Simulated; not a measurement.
# Zr2N2Br2NiO2H2, LDA: a self-consistent calculation at fixed positions

Program: an electronic-structure code (development build), plane waves with its own PAW datasets. The cell is a stack of two films. It was generated, and needn't be a real material.

## Input

Lengths are in Å, energies in eV and positions fractional. Keys for the starting density, mixing and convergence are left out.

```yaml
crystal:
  lattice:
    - [4.799734, -0.02489, 0.008092]
    - [-0.021379, 4.188079, -0.027448]
    - [0.015318, -0.060496, 9.229211]
  atoms:
    - { symbol: Zr, position: [0.27099, 0.307711, 0.231521] }
    - { symbol: Zr, position: [0.74444, 0.826386, 0.087009] }
    - { symbol: "N", position: [0.258066, 0.79282, 0.137935] }
    - { symbol: "N", position: [0.765545, 0.287642, 0.200791] }
    - { symbol: Br, position: [0.26818, 0.773019, 0.41887] }
    - { symbol: Br, position: [0.756172, 0.311162, 0.624143] }
    - { symbol: Ni, position: [0.58549, 0.758888, 0.849228] }
    - { symbol: O, position: [0.259009, 0.011133, 0.850573] }
    - { symbol: O, position: [0.94011, 0.51095, 0.845115] }
    - { symbol: H, position: [0.28334, 0.206342, 0.854995] }
    - { symbol: H, position: [0.922978, 0.295955, 0.852194] }
kpoints:
  mp_grid: { grid: [4, 4, 2], shift: [0.0, 0.5, 0.0] }
magnetization:
  spin_polarized: false
scf:
  occupations: { method: fermi_dirac, width: 0.0225 }
  lower_state_search: "off"
hamiltonian:
  pseudopotentials: { kind: paw }
  xc: lda
basis:
  ecutwfc: 420
```

## Result

- Free energy: -21205.0769 eV per cell, -1927.7343 eV per atom (its zero depends on the PAW datasets)
- Energy extrapolated to zero smearing: -21205.0671 eV per cell
- Valence electrons: 80
- k-points at the start of the run: 16
- Spin: not polarised

Electrons near each atom are the smooth valence density's integral over a sphere (radii in Å: Zr 1.40, N 1.02, Br 1.40, Ni 1.38, O 0.95, H 0.66). The spheres may overlap, only waves up to 11 Å⁻¹ are summed, and the values aren't ionic charges.

| Atom | Electrons |
|---|---|
| Zr 1 | 9.92 |
| Zr 2 | 9.95 |
| N 3 | 4.68 |
| N 4 | 4.68 |
| Br 5 | 6.09 |
| Br 6 | 5.87 |
| Ni 7 | 17.71 |
| O 8 | 5.88 |
| O 9 | 5.75 |
| H 10 | 1.51 |
| H 11 | 1.23 |

Long-wave Fourier components of the smooth valence density, as its integral over the cell times exp(-iG·r), in electrons:

| h k l | d, Å | Re | Im |
|---|---|---|---|
| 0 0 1 | 9.229 | 23.0 | 1.82 |
| 1 0 0 | 4.800 | -10.0 | 4.39 |
| 0 0 2 | 4.614 | -14.9 | 9.38 |
| 1 0 1 | 4.264 | -16.6 | 2.24 |
| 1 0 -1 | 4.252 | 6.53 | 12.7 |
| 0 1 0 | 4.188 | 0.94 | 14.0 |
| 0 1 -1 | 3.832 | 15.0 | 13.0 |
| 0 1 1 | 3.795 | -6.45 | 13.5 |
| 1 0 2 | 3.332 | 7.73 | -3.58 |
| 1 0 -2 | 3.321 | -2.85 | 11.3 |
| 1 -1 0 | 3.172 | 0.73 | 7.86 |
| 1 1 0 | 3.139 | -11.5 | -16.7 |
| 0 1 -2 | 3.121 | 16.8 | 7.93 |
| 0 1 2 | 3.081 | -8.54 | 7.67 |

This state isn't known to be the ground state.
